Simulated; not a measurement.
# Tm2B4Co6, PBE: a self-consistent calculation at fixed positions

Program: an electronic-structure code (development build), plane waves with its own PAW datasets. The cell matches entry 1510625 of the Crystallography Open Database, at 1.039 times its volume per atom.

## Input

Lengths are in Å, energies in eV and positions fractional. Keys for the starting density, mixing and convergence are left out.

```yaml
crystal:
  lattice:
    - [2.52784358, 4.37835069, 0.0]
    - [-2.52784358, 4.37835069, 3.05812854]
    - [5.05568716, 0.0, 3.05812854]
  atoms:
    - { symbol: Tm, position: [0.0, 0.0, 0.0], spin: 2.0 }
    - { symbol: Tm, position: [0.5, 0.5, 0.5], spin: 2.0 }
    - { symbol: B, position: [0.0, 0.6667, 0.3333], spin: 0.0 }
    - { symbol: B, position: [0.5, 0.1667, 0.8333], spin: 0.0 }
    - { symbol: B, position: [0.49995, 0.83335, 0.16665], spin: 0.0 }
    - { symbol: B, position: [0.99995, 0.33335, 0.66665], spin: 0.0 }
    - { symbol: Co, position: [0.0, 0.0, 0.5], spin: 3.0 }
    - { symbol: Co, position: [0.5, 0.5, 0.0], spin: 3.0 }
    - { symbol: Co, position: [0.25, 0.25, 0.25], spin: 3.0 }
    - { symbol: Co, position: [0.75, 0.75, 0.75], spin: 3.0 }
    - { symbol: Co, position: [0.0, 0.5, 0.0], spin: 3.0 }
    - { symbol: Co, position: [0.5, 0.0, 0.5], spin: 3.0 }
kpoints:
  mp_grid: { grid: [5, 4, 4], shift: [0.0, 0.0, 0.0] }
magnetization:
  spin_polarized: true
scf:
  occupations: { method: fermi_dirac }
hamiltonian:
  pseudopotentials: { kind: paw }
  xc: pbe
basis:
  ecutwfc: 420
```

## Result

- Free energy: -57208.8572 eV per cell, -4767.4048 eV per atom (its zero depends on the PAW datasets)
- Energy extrapolated to zero smearing: -57208.5415 eV per cell
- Valence electrons: 160
- k-points at the start of the run: 42 (the crystal's symmetry wasn't imposed)
- Spin: collinear
- Total spin moment of the cell: about 3.9 μB

Electrons near each atom are the smooth valence density's integral over a sphere (radii in Å: Tm 1.40, B 1.15, Co 1.39). The spheres may overlap, only waves up to 11 Å⁻¹ are summed, and the values aren't ionic charges. The spin moments are the program's own, from other spheres that don't overlap.

| Atom | Electrons | Spin moment, μB |
|---|---|---|
| Tm 1 | 20.89 | 1.55 |
| Tm 2 | 20.89 | 1.54 |
| B 3 | 2.92 | -0.01 |
| B 4 | 2.92 | -0.01 |
| B 5 | 2.92 | -0.01 |
| B 6 | 2.92 | -0.01 |
| Co 7 | 17.19 | 0.16 |
| Co 8 | 17.19 | 0.15 |
| Co 9 | 17.19 | 0.12 |
| Co 10 | 17.19 | 0.12 |
| Co 11 | 17.19 | 0.16 |
| Co 12 | 17.19 | 0.14 |

Long-wave Fourier components of the smooth valence density, as its integral over the cell times exp(-iG·r), in electrons:

| h k l | d, Å | Re | Im |
|---|---|---|---|
| 0 1 -1 | 4.378 | 4.10 | 0.00 |
| 1 0 1 | 4.378 | 4.10 | 0.00 |
| 1 1 0 | 4.378 | 4.10 | 0.00 |
| 0 1 1 | 3.058 | -39.0 | 0.00 |
| 1 -1 2 | 2.528 | 8.98 | 0.00 |
| 1 2 -1 | 2.528 | 8.98 | 0.00 |
| 2 1 1 | 2.528 | 8.98 | 0.00 |
| 0 0 2 | 2.507 | 48.7 | 0.00 |
| 0 2 0 | 2.507 | 48.7 | 0.00 |
| 1 1 2 | 2.507 | 48.7 | 0.00 |
| 1 -1 0 | 2.507 | 48.7 | 0.00 |
| 1 0 -1 | 2.507 | 48.7 | 0.00 |
| 1 2 1 | 2.507 | 48.7 | 0.00 |
| 0 2 -2 | 2.189 | 85.3 | 0.00 |

This state isn't known to be the ground state. An open f shell has many self-consistent states, and a run often ends in a higher one.
